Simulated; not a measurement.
# Ni2Si2Yb, a composed functional: a self-consistent calculation at fixed positions

Program: an electronic-structure code (development build), plane waves with its own PAW datasets. The cell is a slab in vacuum. It was generated, and needn't be a real material.

## Input

Lengths are in Å, energies in eV and positions fractional. Keys for the starting density, mixing and convergence are left out.

```yaml
crystal:
  lattice:
    - [3.824853, 0.0, 0.0]
    - [-1.821506, -5.358879, 0.0]
    - [0.0, 0.0, 19.9496223]
  atoms:
    - { symbol: Ni, position: [0.38585, 0.831316, 0.57392677] }
    - { symbol: Ni, position: [0.768387, 0.59131, 0.4867678] }
    - { symbol: Si, position: [0.667118, 0.264029, 0.42607323] }
    - { symbol: Si, position: [0.433932, 0.835178, 0.4513788] }
    - { symbol: Yb, position: [0.12315, 0.27647, 0.53673098] }
kpoints:
  mp_grid: { grid: [5, 4, 1], shift: [0.0, 0.0, 0.0] }
magnetization:
  spin_polarized: false
scf:
  occupations: { method: methfessel_paxton, width: 0.0222 }
  lower_state_search: "off"
hamiltonian:
  pseudopotentials: { kind: paw }
  xc: { exchange: r2scan, correlation: pbe }
efield:
  axis: 3
  dipole_correction: true
  amplitude: 0.124
basis:
  ecutwfc: 500
```

## Result

- Free energy: -26766.8854 eV per cell, -5353.3771 eV per atom (its zero depends on the PAW datasets)
- Energy extrapolated to zero smearing: -26766.8854 eV per cell
- Valence electrons: 68
- k-points at the start of the run: 11
- Spin: not polarised

Electrons near each atom are the smooth valence density's integral over a sphere (radii in Å: Ni 1.38, Si 1.40, Yb 1.40). The spheres may overlap, only waves up to 11 Å⁻¹ are summed, and the values aren't ionic charges.

| Atom | Electrons |
|---|---|
| Ni 1 | 17.21 |
| Ni 2 | 17.83 |
| Si 3 | 3.33 |
| Si 4 | 3.24 |
| Yb 5 | 22.04 |

Long-wave Fourier components of the smooth valence density, as its integral over the cell times exp(-iG·r), in electrons:

| h k l | d, Å | Re | Im |
|---|---|---|---|
| 0 0 1 | 19.950 | -64.1 | 8.97 |
| 0 0 2 | 9.975 | 53.3 | -16.3 |
| 0 0 3 | 6.650 | -38.7 | 20.8 |
| 0 1 0 | 5.359 | -8.09 | 2.37 |
| 0 1 1 | 5.175 | 7.27 | 2.05 |
| 0 1 -1 | 5.175 | 10.3 | -5.19 |
| 0 0 4 | 4.987 | 23.4 | -21.7 |
| 0 1 2 | 4.721 | -8.94 | -7.05 |
| 0 1 -2 | 4.721 | -12.4 | 5.88 |
| 0 1 3 | 4.173 | 13.3 | 11.4 |
| 0 1 -3 | 4.173 | 12.9 | -4.55 |
| 0 0 5 | 3.990 | -10.2 | 19.1 |
| 0 1 4 | 3.651 | -19.5 | -14.1 |
| 0 1 -4 | 3.651 | -11.1 | 1.96 |

This state isn't known to be the ground state.
